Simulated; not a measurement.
# YSi2Rh2, r2SCAN0: a self-consistent calculation at fixed positions

Program: an electronic-structure code (development build), plane waves with its own PAW datasets. The cell matches entry 1537998 of the Crystallography Open Database, at 1.018 times its volume per atom.

## Input

Lengths are in Å, energies in eV and positions fractional. Keys for the starting density, mixing and convergence are left out.

```yaml
crystal:
  lattice:
    - [-2.02726497, 2.02726497, 4.98895274]
    - [2.02726497, -2.02726497, 4.98895274]
    - [2.02726497, 2.02726497, -4.98895274]
  atoms:
    - { symbol: "Y", position: [0.0, 0.0, 0.0] }
    - { symbol: Si, position: [0.375, 0.375, 0.0] }
    - { symbol: Si, position: [0.625, 0.625, 0.0] }
    - { symbol: Rh, position: [0.75, 0.25, 0.5] }
    - { symbol: Rh, position: [0.25, 0.75, 0.5] }
kpoints:
  mp_grid: { grid: [3, 3, 4], shift: [0, 0, 0] }
magnetization:
  spin_polarized: false
scf:
  occupations: { method: fermi_dirac }
hamiltonian:
  pseudopotentials: { kind: paw }
  xc: r2scan0
basis:
  ecutwfc: 500
```

## Result

The hybrid ran on the mesh above. Its free energy and density were then corrected to a 5×5×6 mesh, by adding the change that an r2SCAN run showed between the two meshes.

- Free energy: -17971.2043 eV per cell, -3594.2409 eV per atom (its zero depends on the PAW datasets)
- Valence electrons: 53
- k-points at the start of the run: 14
- Spin: not polarised

Electrons near each atom are the smooth valence density's integral over a sphere (radii in Å: Y 1.40, Si 1.40, Rh 1.40). The spheres may overlap, only waves up to 11 Å⁻¹ are summed, and the values aren't ionic charges.

| Atom | Electrons |
|---|---|
| Y 1 | 8.78 |
| Si 2 | 3.88 |
| Si 3 | 3.88 |
| Rh 4 | 16.66 |
| Rh 5 | 16.66 |

Long-wave Fourier components of the smooth valence density, as its integral over the cell times exp(-iG·r), in electrons:

| h k l | d, Å | Re | Im |
|---|---|---|---|
| 1 1 -1 | 4.989 | -20.5 | 0.00 |
| 0 1 0 | 3.756 | 4.01 | 0.00 |
| 0 1 -1 | 3.756 | 4.01 | 0.00 |
| 1 0 0 | 3.756 | 4.01 | 0.00 |
| 1 0 -1 | 3.756 | 4.01 | 0.00 |
| 0 0 1 | 2.867 | -14.0 | 0.00 |
| 1 -1 0 | 2.867 | -14.0 | 0.00 |
| 1 2 -2 | 2.571 | 5.10 | 0.00 |
| 1 2 -1 | 2.571 | 5.09 | 0.00 |
| 2 1 -2 | 2.571 | 5.10 | 0.00 |
| 2 1 -1 | 2.571 | 5.09 | 0.00 |
| 2 2 -2 | 2.494 | 20.7 | 0.00 |
| 0 2 -1 | 2.486 | 21.8 | 0.00 |
| 1 1 0 | 2.486 | 21.8 | 0.00 |

This state isn't known to be the ground state.
